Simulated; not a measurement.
# HgPd, PBEsol: a self-consistent calculation at fixed positions

Program: an electronic-structure code (development build), plane waves with its own PAW datasets. The cell matches entry 9004221 of the Crystallography Open Database, at 1.000 times its volume per atom.

## Input

Lengths are in Å, energies in eV and positions fractional. Keys for the starting density, mixing and convergence are left out.

```yaml
crystal:
  lattice:
    - [3.025573, 0.0, 0.0]
    - [0.0, 3.025573, 0.0]
    - [0.0, 0.0, 3.701478]
  atoms:
    - { symbol: Hg, position: [0.0, 0.0, 0.0] }
    - { symbol: Pd, position: [0.5, 0.5, 0.5] }
kpoints:
  mp_grid: { grid: [6, 6, 5], shift: [0.0, 0.0, 0.5] }
magnetization:
  spin_polarized: false
scf:
  occupations: { method: fermi_dirac }
  lower_state_search: "off"
hamiltonian:
  pseudopotentials: { kind: paw }
  xc: pbesol
basis:
  ecutwfc: 420
```

## Result

- Free energy: -20575.1587 eV per cell, -10287.5793 eV per atom (its zero depends on the PAW datasets)
- Energy extrapolated to zero smearing: -20575.1469 eV per cell
- Valence electrons: 38
- k-points at the start of the run: 30
- Spin: not polarised

Electrons near each atom are the smooth valence density's integral over a sphere (radii in Å: Hg 1.40, Pd 1.40). The spheres may overlap, only waves up to 11 Å⁻¹ are summed, and the values aren't ionic charges.

| Atom | Electrons |
|---|---|
| Hg 1 | 18.73 |
| Pd 2 | 17.27 |

Long-wave Fourier components of the smooth valence density, as its integral over the cell times exp(-iG·r), in electrons:

| h k l | d, Å | Re | Im |
|---|---|---|---|
| 0 0 1 | 3.701 | 1.05 | 0.00 |
| 0 1 0 | 3.026 | 0.84 | 0.00 |
| 1 0 0 | 3.026 | 0.84 | 0.00 |
| 0 1 1 | 2.343 | 18.8 | 0.00 |
| 0 1 -1 | 2.343 | 18.8 | 0.00 |
| 1 0 1 | 2.343 | 18.8 | 0.00 |
| 1 0 -1 | 2.343 | 18.8 | 0.00 |
| 1 1 0 | 2.139 | 16.7 | 0.00 |
| 1 -1 0 | 2.139 | 16.7 | 0.00 |
| 1 1 1 | 1.852 | 0.25 | 0.00 |
| 1 1 -1 | 1.852 | 0.25 | 0.00 |
| 1 -1 1 | 1.852 | 0.25 | 0.00 |
| 1 -1 -1 | 1.852 | 0.25 | 0.00 |
| 0 0 2 | 1.851 | 13.3 | 0.00 |

This state isn't known to be the ground state.
